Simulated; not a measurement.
# PbB2, a composed functional: a self-consistent calculation at fixed positions

Program: an electronic-structure code (development build), plane waves with its own PAW datasets. The cell is a known structure type with other elements put in, then strained and with its atoms displaced. It was generated, and needn't be a real material.

## Input

Lengths are in Å, energies in eV and positions fractional. Keys for the starting density, mixing and convergence are left out.

```yaml
crystal:
  lattice:
    - [1.726287, 2.96034, 0.069596]
    - [-1.672213, 2.92912, 0.028739]
    - [0.047717, 0.066305, 3.847538]
  atoms:
    - { symbol: Pb, position: [0.002501, 0.011664, 0.00967] }
    - { symbol: B, position: [0.335282, 0.359367, 0.496926] }
    - { symbol: B, position: [0.664384, 0.677223, 0.503745] }
kpoints:
  mp_grid: { grid: [6, 6, 5], shift: [0.5, 0.5, 0.0] }
magnetization:
  spin_polarized: false
scf:
  occupations: { method: fermi_dirac }
  lower_state_search: "off"
hamiltonian:
  pseudopotentials: { kind: paw }
  xc: { exchange: r2scan, correlation: pbe }
basis:
  ecutwfc: 500
```

## Result

- Free energy: -12229.5972 eV per cell, -4076.5324 eV per atom (its zero depends on the PAW datasets)
- Energy extrapolated to zero smearing: -12229.5866 eV per cell
- Valence electrons: 20
- k-points at the start of the run: 90
- Spin: not polarised

Electrons near each atom are the smooth valence density's integral over a sphere (radii in Å: Pb 1.40, B 1.15). The spheres may overlap, only waves up to 11 Å⁻¹ are summed, and the values aren't ionic charges.

| Atom | Electrons |
|---|---|
| Pb 1 | 12.12 |
| B 2 | 2.78 |
| B 3 | 2.78 |

Long-wave Fourier components of the smooth valence density, as its integral over the cell times exp(-iG·r), in electrons:

| h k l | d, Å | Re | Im |
|---|---|---|---|
| 0 0 1 | 3.845 | 5.48 | -0.55 |
| 1 0 0 | 2.965 | 6.01 | -0.12 |
| 1 1 0 | 2.943 | 6.14 | -0.52 |
| 0 1 0 | 2.920 | 5.85 | -0.37 |
| 1 0 1 | 2.392 | 6.57 | -0.43 |
| 1 1 1 | 2.376 | 6.39 | -0.93 |
| 0 1 -1 | 2.330 | 6.40 | -0.18 |
| 0 1 1 | 2.321 | 6.25 | -0.83 |
| 1 0 -1 | 2.306 | 6.27 | 0.24 |
| 1 1 -1 | 2.300 | 6.06 | -0.23 |
| 0 0 2 | 1.923 | 4.82 | -0.48 |
| 2 1 0 | 1.712 | 3.29 | -0.35 |
| 1 -1 0 | 1.699 | 3.24 | 0.20 |
| 1 2 0 | 1.686 | 3.11 | -0.52 |

This state isn't known to be the ground state.
